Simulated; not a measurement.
# Ti2CuP2O8, a composed functional: a self-consistent calculation at fixed positions

Program: an electronic-structure code (development build), plane waves with its own PAW datasets. The cell is a known structure type with other elements put in, at an estimated volume. It was generated, and needn't be a real material.

## Input

Lengths are in Å, energies in eV and positions fractional. Keys for the starting density, mixing and convergence are left out.

```yaml
crystal:
  lattice:
    - [5.0043275, 0.0, 0.0]
    - [0.46293474, 6.62022407, 0.0]
    - [-1.9940824, -1.73249996, 4.49159506]
  atoms:
    - { symbol: Ti, position: [0.2332, 0.1855, 0.742] }
    - { symbol: Ti, position: [0.7668, 0.8145, 0.258] }
    - { symbol: Cu, position: [0.5, 0.5, 0.5] }
    - { symbol: P, position: [0.8607, 0.2785, 0.136] }
    - { symbol: P, position: [0.1393, 0.7215, 0.864] }
    - { symbol: O, position: [0.18, 0.342, 0.123] }
    - { symbol: O, position: [0.82, 0.658, 0.877] }
    - { symbol: O, position: [0.892, 0.116, 0.339] }
    - { symbol: O, position: [0.108, 0.884, 0.661] }
    - { symbol: O, position: [0.65, 0.163, 0.755] }
    - { symbol: O, position: [0.35, 0.837, 0.245] }
    - { symbol: O, position: [0.748, 0.527, 0.283] }
    - { symbol: O, position: [0.252, 0.473, 0.717] }
kpoints:
  mp_grid: { grid: [4, 3, 4], shift: [0.5, 0.0, 0.5] }
magnetization:
  spin_polarized: false
scf:
  occupations: { method: fermi_dirac }
  lower_state_search: "off"
hamiltonian:
  pseudopotentials: { kind: paw }
  xc: { exchange: slater, correlation: pbe }
basis:
  ecutwfc: 420
```

## Result

- Free energy: -17182.1228 eV per cell, -1321.7018 eV per atom (its zero depends on the PAW datasets)
- Energy extrapolated to zero smearing: -17182.0015 eV per cell
- Valence electrons: 101
- k-points at the start of the run: 24
- Spin: not polarised

Electrons near each atom are the smooth valence density's integral over a sphere (radii in Å: Ti 1.40, Cu 1.40, P 1.39, O 0.95). The spheres may overlap, only waves up to 11 Å⁻¹ are summed, and the values aren't ionic charges.

| Atom | Electrons |
|---|---|
| Ti 1 | 11.46 |
| Ti 2 | 11.46 |
| Cu 3 | 18.88 |
| P 4 | 6.70 |
| P 5 | 6.70 |
| O 6 | 5.71 |
| O 7 | 5.71 |
| O 8 | 5.72 |
| O 9 | 5.72 |
| O 10 | 5.60 |
| O 11 | 5.60 |
| O 12 | 5.73 |
| O 13 | 5.73 |

Long-wave Fourier components of the smooth valence density, as its integral over the cell times exp(-iG·r), in electrons:

| h k l | d, Å | Re | Im |
|---|---|---|---|
| 0 1 0 | 6.177 | -13.8 | 0.00 |
| 1 0 0 | 4.609 | -4.72 | 0.00 |
| 0 0 1 | 4.492 | -13.6 | 0.00 |
| 0 1 -1 | 4.479 | -1.68 | 0.00 |
| 1 0 -1 | 4.098 | -4.08 | 0.00 |
| 1 1 -1 | 3.914 | -12.4 | 0.00 |
| 1 -1 0 | 3.841 | 26.7 | 0.00 |
| 1 1 0 | 3.563 | 6.41 | 0.00 |
| 0 1 1 | 3.135 | 19.1 | 0.00 |
| 0 2 -1 | 3.123 | -36.0 | 0.00 |
| 0 2 0 | 3.088 | 3.35 | 0.00 |
| 1 -1 -1 | 3.069 | -25.6 | 0.00 |
| 1 2 -1 | 2.846 | 17.1 | 0.00 |
| 1 -1 1 | 2.789 | -4.79 | 0.00 |

This state isn't known to be the ground state.
